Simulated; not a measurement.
# BCl, PBE: a self-consistent calculation at fixed positions

Program: an electronic-structure code (development build), plane waves with its own PAW datasets. The system is an isolated atom, molecule or cluster in a periodic box.

## Input

Lengths are in Å, energies in eV and positions fractional. Keys for the starting density, mixing and convergence are left out.

```yaml
crystal:
  lattice:
    - [8.226051, 0.0, 0.0]
    - [0.0, 8.754522, 0.0]
    - [0.0, 0.0, 11.578658]
  atoms:
    - { symbol: B, position: [0.516907, 0.828087, 0.658497] }
    - { symbol: Cl, position: [0.474814, 0.687774, 0.836687] }
kpoints:
  mp_grid: { grid: [1, 1, 1], shift: [0.0, 0.0, 0.0] }
magnetization:
  spin_polarized: false
scf:
  occupations: { method: fermi_dirac }
  lower_state_search: "off"
hamiltonian:
  pseudopotentials: { kind: paw }
  xc: pbe
basis:
  ecutwfc: 420
```

## Result

- Free energy: -1231.3821 eV per cell, -615.6911 eV per atom (its zero depends on the PAW datasets)
- Energy extrapolated to zero smearing: -1231.3821 eV per cell
- Valence electrons: 10
- k-points at the start of the run: 1
- Spin: not polarised

Electrons near each atom are the smooth valence density's integral over a sphere (radii in Å: B 1.15, Cl 1.28). The spheres may overlap, only waves up to 11 Å⁻¹ are summed, and the values aren't ionic charges.

| Atom | Electrons |
|---|---|
| B 1 | 1.80 |
| Cl 2 | 6.02 |

Long-wave Fourier components of the smooth valence density, as its integral over the cell times exp(-iG·r), in electrons:

| h k l | d, Å | Re | Im |
|---|---|---|---|
| 0 0 1 | 11.579 | 2.16 | 8.04 |
| 0 1 0 | 8.755 | -1.35 | 8.28 |
| 1 0 0 | 8.226 | -8.87 | -0.77 |
| 0 1 1 | 6.983 | -8.51 | 0.75 |
| 0 1 -1 | 6.983 | 4.84 | 3.10 |
| 1 0 1 | 6.706 | -1.29 | -7.78 |
| 1 0 -1 | 6.706 | -2.57 | 6.49 |
| 1 1 0 | 5.995 | 1.87 | -6.88 |
| 1 -1 0 | 5.995 | 0.54 | 7.83 |
| 0 0 2 | 5.789 | -3.59 | 3.35 |
| 1 1 1 | 5.324 | 7.72 | -0.02 |
| 1 1 -1 | 5.324 | -3.39 | -3.23 |
| 1 -1 1 | 5.324 | -5.21 | 2.31 |
| 1 -1 -1 | 5.324 | 7.41 | 1.33 |

This state isn't known to be the ground state.
